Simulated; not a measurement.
# Bi7TlCl8O8, r2SCAN: a self-consistent calculation at fixed positions

Program: an electronic-structure code (development build), plane waves with its own PAW datasets. The cell is a crystal's, with a point defect. It was generated, and needn't be a real material.

## Input

Lengths are in Å, energies in eV and positions fractional. Keys for the starting density, mixing and convergence are left out.

```yaml
crystal:
  lattice:
    - [7.670224, -0.005845, 0.120545]
    - [-0.005845, 7.752303, -0.009491]
    - [0.113997, -0.008975, 7.310632]
  atoms:
    - { symbol: Bi, position: [0.130524, 0.127434, 0.331136] }
    - { symbol: Bi, position: [0.089048, 0.635409, 0.30785] }
    - { symbol: Bi, position: [0.632044, 0.123354, 0.332825] }
    - { symbol: Bi, position: [0.665566, 0.637822, 0.288012] }
    - { symbol: Bi, position: [0.366403, 0.363714, 0.690542] }
    - { symbol: Tl, position: [0.384624, 0.870292, 0.675254] }
    - { symbol: Bi, position: [0.861092, 0.334353, 0.685079] }
    - { symbol: Bi, position: [0.903056, 0.85188, 0.64431] }
    - { symbol: Cl, position: [0.373609, 0.36832, 0.115828] }
    - { symbol: Cl, position: [0.369604, 0.848445, 0.18138] }
    - { symbol: Cl, position: [0.844562, 0.374815, 0.121433] }
    - { symbol: Cl, position: [0.866886, 0.914959, 0.130696] }
    - { symbol: Cl, position: [0.112473, 0.109348, 0.878437] }
    - { symbol: Cl, position: [0.107134, 0.638221, 0.83751] }
    - { symbol: Cl, position: [0.650541, 0.095534, 0.839656] }
    - { symbol: Cl, position: [0.656737, 0.613929, 0.867103] }
    - { symbol: O, position: [0.372729, 0.123185, 0.527709] }
    - { symbol: O, position: [0.419199, 0.587056, 0.492872] }
    - { symbol: O, position: [0.877283, 0.097368, 0.489353] }
    - { symbol: O, position: [0.866925, 0.597786, 0.456496] }
    - { symbol: O, position: [0.141223, 0.376653, 0.516498] }
    - { symbol: O, position: [0.115856, 0.852527, 0.471651] }
    - { symbol: O, position: [0.638694, 0.37, 0.51973] }
    - { symbol: O, position: [0.622734, 0.832523, 0.518417] }
kpoints:
  mp_grid: { grid: [3, 3, 3], shift: [0.0, 0.0, 0.0] }
magnetization:
  spin_polarized: false
scf:
  occupations: { method: fermi_dirac }
  lower_state_search: "off"
hamiltonian:
  pseudopotentials: { kind: paw }
  xc: r2scan
basis:
  ecutwfc: 500
```

## Result

- Free energy: -111557.7146 eV per cell, -4648.2381 eV per atom (its zero depends on the PAW datasets)
- Energy extrapolated to zero smearing: -111557.6983 eV per cell
- Valence electrons: 222
- k-points at the start of the run: 14
- Spin: not polarised

Electrons near each atom are the smooth valence density's integral over a sphere (radii in Å: Bi 1.40, Tl 1.40, Cl 1.28, O 0.95). The spheres may overlap, only waves up to 11 Å⁻¹ are summed, and the values aren't ionic charges.

| Atom | Electrons |
|---|---|
| Bi 1 | 12.57 |
| Bi 2 | 12.83 |
| Bi 3 | 12.55 |
| Bi 4 | 12.75 |
| Bi 5 | 12.67 |
| Tl 6 | 11.08 |
| Bi 7 | 12.63 |
| Bi 8 | 12.82 |
| Cl 9 | 6.21 |
| Cl 10 | 6.26 |
| Cl 11 | 6.27 |
| Cl 12 | 6.27 |
| Cl 13 | 6.22 |
| Cl 14 | 6.24 |
| Cl 15 | 6.26 |
| Cl 16 | 6.24 |
| O 17 | 5.68 |
| O 18 | 5.54 |
| O 19 | 5.76 |
| O 20 | 5.85 |
| O 21 | 5.66 |
| O 22 | 5.82 |
| O 23 | 5.68 |
| O 24 | 5.67 |

Long-wave Fourier components of the smooth valence density, as the integral over the cell of the density times exp(-iG·r), in electrons:

| h k l | d, Å | Re | Im |
|---|---|---|---|
| 0 1 0 | 7.752 | 0.71 | -0.09 |
| 1 0 0 | 7.667 | 6.86 | 9.24 |
| 0 0 1 | 7.308 | -57.7 | -2.37 |
| 1 -1 0 | 5.455 | 5.64 | -6.45 |
| 1 1 0 | 5.447 | -0.16 | 2.00 |
| 1 0 1 | 5.375 | 1.60 | -3.83 |
| 0 1 -1 | 5.324 | -11.6 | -0.51 |
| 0 1 1 | 5.311 | 4.27 | -1.40 |
| 1 0 -1 | 5.209 | -4.97 | 2.84 |
| 1 -1 1 | 4.423 | -4.76 | 2.20 |
| 1 1 1 | 4.411 | -1.25 | 0.32 |
| 1 1 -1 | 4.325 | 4.75 | -6.24 |
| 1 -1 -1 | 4.322 | 2.76 | 3.16 |
| 0 2 0 | 3.876 | -7.90 | -2.73 |

This state isn't known to be the ground state.
